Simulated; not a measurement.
# Li6Pb2, LDA with spin-orbit coupling: a self-consistent calculation at fixed positions

Program: an electronic-structure code (development build), plane waves with its own PAW datasets. The cell is a known structure type with other elements put in, then strained and with its atoms displaced. It was generated, and needn't be a real material.

## Input

Lengths are in Å, energies in eV and positions fractional. Keys for the starting density, mixing and convergence are left out.

```yaml
crystal:
  lattice:
    - [4.655911, 0.006633, -0.065607]
    - [-2.322211, 3.984571, 0.013713]
    - [-0.117241, -0.039394, 8.427254]
  atoms:
    - { symbol: Li, position: [0.011266, 0.00119, 0.248365] }
    - { symbol: Li, position: [0.986441, 0.010062, 0.738386] }
    - { symbol: Li, position: [0.349349, 0.664591, 0.577376] }
    - { symbol: Li, position: [0.673265, 0.348625, 0.078759] }
    - { symbol: Li, position: [0.306671, 0.64748, 0.92336] }
    - { symbol: Li, position: [0.653229, 0.320339, 0.422492] }
    - { symbol: Pb, position: [0.298693, 0.655697, 0.256955] }
    - { symbol: Pb, position: [0.681061, 0.339561, 0.740314] }
kpoints:
  mp_grid: { grid: [5, 5, 2], shift: [0.0, 0.0, 0.0] }
magnetization:
  noncollinear: true
  spin_orbit: true
scf:
  occupations: { method: fermi_dirac }
hamiltonian:
  pseudopotentials: { kind: paw_fr }
  xc: lda
basis:
  ecutwfc: 420
```

## Result

- Free energy: -24490.9753 eV per cell, -3061.3719 eV per atom (its zero depends on the PAW datasets)
- Energy extrapolated to zero smearing: -24490.9388 eV per cell
- Valence electrons: 46
- k-points at the start of the run: 26
- Spin: spinor wavefunctions, with every site's spin moment under 0.01 μB

Electrons near each atom are the smooth valence density's integral over a sphere (radii in Å: Li 1.40, Pb 1.40). The spheres may overlap, only waves up to 11 Å⁻¹ are summed, and the values aren't ionic charges.

| Atom | Electrons |
|---|---|
| Li 1 | 2.80 |
| Li 2 | 2.78 |
| Li 3 | 2.68 |
| Li 4 | 2.61 |
| Li 5 | 2.60 |
| Li 6 | 2.68 |
| Pb 7 | 12.27 |
| Pb 8 | 12.26 |

Long-wave Fourier components of the smooth valence density, as its integral over the cell times exp(-iG·r), in electrons:

| h k l | d, Å | Re | Im |
|---|---|---|---|
| 0 0 1 | 8.425 | -1.53 | -0.05 |
| 0 0 2 | 4.212 | -19.4 | -0.74 |
| 1 0 0 | 4.025 | -6.97 | -0.51 |
| 1 -1 0 | 4.015 | -11.2 | -0.37 |
| 0 1 0 | 3.988 | -10.8 | -0.44 |
| 1 0 -1 | 3.673 | 14.8 | 0.72 |
| 1 -1 -1 | 3.652 | -10.6 | -0.76 |
| 0 1 -1 | 3.618 | -11.9 | 0.07 |
| 1 -1 1 | 3.598 | 10.9 | 0.67 |
| 1 0 1 | 3.591 | -12.8 | -1.21 |
| 0 1 1 | 3.591 | 11.8 | 0.34 |
| 1 0 -2 | 2.953 | -2.07 | 0.17 |
| 1 -1 -2 | 2.935 | 4.09 | 0.75 |
| 0 1 -2 | 2.910 | 3.19 | 0.27 |

This state isn't known to be the ground state.
